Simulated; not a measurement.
# F18Br6, r2SCAN: a self-consistent calculation at fixed positions

Program: an electronic-structure code (development build), plane waves with its own PAW datasets. The cell is a slab in vacuum. It was generated, and needn't be a real material.

## Input

Lengths are in Å, energies in eV and positions fractional. Keys for the starting density, mixing and convergence are left out.

```yaml
crystal:
  lattice:
    - [6.869654, 0.0, 0.0]
    - [0.51025, 7.105057, 0.0]
    - [0.0, 0.0, 22.30056152]
  atoms:
    - { symbol: F, position: [0.037124, 0.884618, 0.38511542] }
    - { symbol: F, position: [0.029921, 0.413987, 0.50215322] }
    - { symbol: F, position: [0.037189, 0.922405, 0.61456413] }
    - { symbol: F, position: [0.535135, 0.623025, 0.38115632] }
    - { symbol: F, position: [0.52306, 0.164259, 0.49608009] }
    - { symbol: F, position: [0.539637, 0.694271, 0.61408615] }
    - { symbol: F, position: [0.782851, 0.318967, 0.38322655] }
    - { symbol: F, position: [0.781188, 0.857431, 0.49447555] }
    - { symbol: F, position: [0.775624, 0.386617, 0.61786313] }
    - { symbol: F, position: [0.272329, 0.204638, 0.38459825] }
    - { symbol: F, position: [0.285824, 0.726091, 0.49811574] }
    - { symbol: F, position: [0.283244, 0.244959, 0.61383871] }
    - { symbol: F, position: [0.697201, 2.1e-05, 0.38232054] }
    - { symbol: F, position: [0.697999, 0.536803, 0.49944517] }
    - { symbol: F, position: [0.686796, 0.059937, 0.61884368] }
    - { symbol: F, position: [0.199982, 0.503627, 0.38667462] }
    - { symbol: F, position: [0.187701, 0.040698, 0.50070007] }
    - { symbol: F, position: [0.17295, 0.575655, 0.61767716] }
    - { symbol: Br, position: [0.938715, 0.10715, 0.38245809] }
    - { symbol: Br, position: [0.91076, 0.629946, 0.4994567] }
    - { symbol: Br, position: [0.9193, 0.153694, 0.61719072] }
    - { symbol: Br, position: [0.434812, 0.417173, 0.38428011] }
    - { symbol: Br, position: [0.435472, 0.943996, 0.5019004] }
    - { symbol: Br, position: [0.406679, 0.467214, 0.61346831] }
kpoints:
  mp_grid: { grid: [3, 3, 1], shift: [0.5, 0.0, 0.0] }
magnetization:
  spin_polarized: false
scf:
  occupations: { method: cold, width: 0.0575 }
  lower_state_search: "off"
hamiltonian:
  pseudopotentials: { kind: paw }
  xc: r2scan
efield:
  axis: 3
  dipole_correction: true
basis:
  ecutwfc: 500
```

## Result

- Free energy: -31299.7462 eV per cell, -1304.1561 eV per atom (its zero depends on the PAW datasets)
- Energy extrapolated to zero smearing: -31299.7462 eV per cell
- Valence electrons: 168
- k-points at the start of the run: 5
- Spin: not polarised

Electrons near each atom are the smooth valence density's integral over a sphere (radii in Å: F 0.96, Br 1.40). The spheres may overlap, only waves up to 11 Å⁻¹ are summed, and the values aren't ionic charges.

| Atom | Electrons |
|---|---|
| F 1 | 6.80 |
| F 2 | 6.80 |
| F 3 | 6.71 |
| F 4 | 6.80 |
| F 5 | 6.76 |
| F 6 | 6.65 |
| F 7 | 6.77 |
| F 8 | 6.77 |
| F 9 | 6.70 |
| F 10 | 6.71 |
| F 11 | 6.70 |
| F 12 | 6.71 |
| F 13 | 6.64 |
| F 14 | 6.80 |
| F 15 | 6.67 |
| F 16 | 6.76 |
| F 17 | 6.68 |
| F 18 | 6.70 |
| Br 19 | 7.23 |
| Br 20 | 7.85 |
| Br 21 | 6.87 |
| Br 22 | 7.49 |
| Br 23 | 6.93 |
| Br 24 | 6.75 |

Long-wave Fourier components of the smooth valence density, as its integral over the cell times exp(-iG·r), in electrons:

| h k l | d, Å | Re | Im |
|---|---|---|---|
| 0 0 1 | 22.301 | -138 | -0.44 |
| 0 0 2 | 11.150 | 66.2 | 0.73 |
| 0 0 3 | 7.434 | 8.31 | -0.89 |
| 0 1 0 | 7.105 | -2.06 | -7.76 |
| 1 0 0 | 6.852 | 0.57 | 0.32 |
| 0 1 1 | 6.770 | -0.62 | 1.89 |
| 0 1 -1 | 6.770 | 2.73 | 5.15 |
| 1 0 1 | 6.550 | -0.37 | 0.43 |
| 1 0 -1 | 6.550 | -0.40 | -0.40 |
| 0 1 2 | 5.992 | 3.81 | 8.86 |
| 0 1 -2 | 5.992 | -1.06 | 4.07 |
| 1 0 2 | 5.838 | -0.18 | -1.09 |
| 1 0 -2 | 5.838 | 0.10 | -0.20 |
| 0 0 4 | 5.575 | -46.8 | 1.02 |

This state isn't known to be the ground state.
